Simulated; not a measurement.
# Ce3Tl, PBE +U: a self-consistent calculation at fixed positions

Program: an electronic-structure code (development build), plane waves with its own PAW datasets. The cell matches entry 1524611 of the Crystallography Open Database, at 1.035 times its volume per atom.

## Input

Lengths are in Å, energies in eV and positions fractional. Keys for the starting density, mixing and convergence are left out.

```yaml
crystal:
  lattice:
    - [5.06909798, 0.0, 0.0]
    - [0.0, 5.06909798, 0.0]
    - [0.0, 0.0, 5.06909798]
  atoms:
    - { symbol: Ce, position: [0.0, 0.5, 0.5] }
    - { symbol: Ce, position: [0.5, 0.0, 0.5] }
    - { symbol: Ce, position: [0.5, 0.5, 0.0] }
    - { symbol: Tl, position: [0.0, 0.0, 0.0] }
kpoints:
  mp_grid: { grid: [4, 4, 4], shift: [0.5, 0.5, 0.5] }
magnetization:
  spin_polarized: true
scf:
  occupations: { method: fermi_dirac }
hamiltonian:
  pseudopotentials: { kind: paw }
  xc: pbe
  hubbard:
    projectors: all-electron-ortho-atomic
    sites: [{ species: Ce, l: f, u: 3.42, j: 0.5 }]
basis:
  ecutwfc: 420
```

## Result

- Free energy: -31170.0186 eV per cell, -7792.5047 eV per atom (its zero depends on the PAW datasets)
- Energy extrapolated to zero smearing: -31169.9392 eV per cell
- Valence electrons: 49
- k-points at the start of the run: 4
- Spin: collinear
- Total spin moment of the cell: about 4.1 μB

Electrons near each atom are the smooth valence density's integral over a sphere (radii in Å: Ce 1.40, Tl 1.40). The spheres may overlap, only waves up to 11 Å⁻¹ are summed, and the values aren't ionic charges. The spin moments are the program's own, from other spheres that don't overlap.

| Atom | Electrons | Spin moment, μB |
|---|---|---|
| Ce 1 | 9.37 | 1.22 |
| Ce 2 | 9.37 | 1.22 |
| Ce 3 | 9.37 | 1.22 |
| Tl 4 | 11.35 | -0.01 |

Long-wave Fourier components of the smooth valence density, as its integral over the cell times exp(-iG·r), in electrons:

| h k l | d, Å | Re | Im |
|---|---|---|---|
| 0 0 1 | 5.069 | 1.97 | 0.00 |
| 0 1 0 | 5.069 | 1.97 | 0.00 |
| 1 0 0 | 5.069 | 1.97 | 0.00 |
| 0 1 1 | 3.584 | 2.37 | 0.00 |
| 0 1 -1 | 3.584 | 2.37 | 0.00 |
| 1 0 1 | 3.584 | 2.37 | 0.00 |
| 1 0 -1 | 3.584 | 2.37 | 0.00 |
| 1 1 0 | 3.584 | 2.37 | 0.00 |
| 1 -1 0 | 3.584 | 2.37 | 0.00 |
| 1 1 1 | 2.927 | 19.7 | 0.00 |
| 1 1 -1 | 2.927 | 19.7 | 0.00 |
| 1 -1 1 | 2.927 | 19.7 | 0.00 |
| 1 -1 -1 | 2.927 | 19.7 | 0.00 |
| 0 0 2 | 2.534 | 15.4 | 0.00 |

This state isn't known to be the ground state. An open f shell has many self-consistent states, and a run often ends in a higher one.
